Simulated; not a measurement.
# TiNaSe2, a composed functional: a self-consistent calculation at fixed positions

Program: an electronic-structure code (development build), plane waves with its own PAW datasets. The cell is a known structure type with other elements put in, then strained and with its atoms displaced. It was generated, and needn't be a real material.

## Input

Lengths are in Å, energies in eV and positions fractional. Keys for the starting density, mixing and convergence are left out.

```yaml
crystal:
  lattice:
    - [1.842792, 3.128403, 0.020057]
    - [-1.809868, 3.109395, -0.006179]
    - [-1.76896, 1.04597, 6.817935]
  atoms:
    - { symbol: Ti, position: [0.001456, 0.986786, 0.002077] }
    - { symbol: Na, position: [0.475505, 0.003961, 0.493271] }
    - { symbol: Se, position: [0.301223, 0.452079, 0.826085] }
    - { symbol: Se, position: [0.75797, 0.528577, 0.186252] }
kpoints:
  mp_grid: { grid: [6, 6, 3], shift: [0.5, 0.0, 0.0] }
magnetization:
  spin_polarized: false
scf:
  occupations: { method: gaussian, width: 0.0127 }
  lower_state_search: "off"
hamiltonian:
  pseudopotentials: { kind: paw }
  xc: { exchange: r2scan, correlation: pbe }
basis:
  ecutwfc: 500
```

## Result

- Free energy: -14952.6176 eV per cell, -3738.1544 eV per atom (its zero depends on the PAW datasets)
- Energy extrapolated to zero smearing: -14952.6175 eV per cell
- Valence electrons: 53
- k-points at the start of the run: 54
- Spin: not polarised

Electrons near each atom are the smooth valence density's integral over a sphere (radii in Å: Ti 1.40, Na 1.40, Se 1.40). The spheres may overlap, only waves up to 11 Å⁻¹ are summed, and the values aren't ionic charges.

| Atom | Electrons |
|---|---|
| Ti 1 | 11.36 |
| Na 2 | 8.25 |
| Se 3 | 15.47 |
| Se 4 | 15.46 |

Long-wave Fourier components of the smooth valence density, as its integral over the cell times exp(-iG·r), in electrons:

| h k l | d, Å | Re | Im |
|---|---|---|---|
| 0 0 1 | 6.828 | 14.9 | -0.98 |
| 0 0 2 | 3.414 | -0.26 | 1.56 |
| 1 0 0 | 3.136 | -2.13 | -0.54 |
| 0 1 1 | 3.096 | -3.69 | 0.32 |
| 1 1 0 | 3.081 | -1.53 | -0.02 |
| 1 0 -1 | 3.012 | -6.84 | 3.88 |
| 0 1 0 | 3.009 | -7.38 | -0.85 |
| 1 1 1 | 2.987 | -6.58 | 4.99 |
| 1 0 1 | 2.711 | 29.7 | -2.72 |
| 0 1 2 | 2.663 | 29.1 | 0.48 |
| 1 1 -1 | 2.658 | 29.9 | -0.35 |
| 0 1 -1 | 2.504 | -11.9 | -0.18 |
| 1 0 -2 | 2.487 | -12.7 | 1.10 |
| 1 1 2 | 2.487 | -12.8 | 1.71 |

This state isn't known to be the ground state.
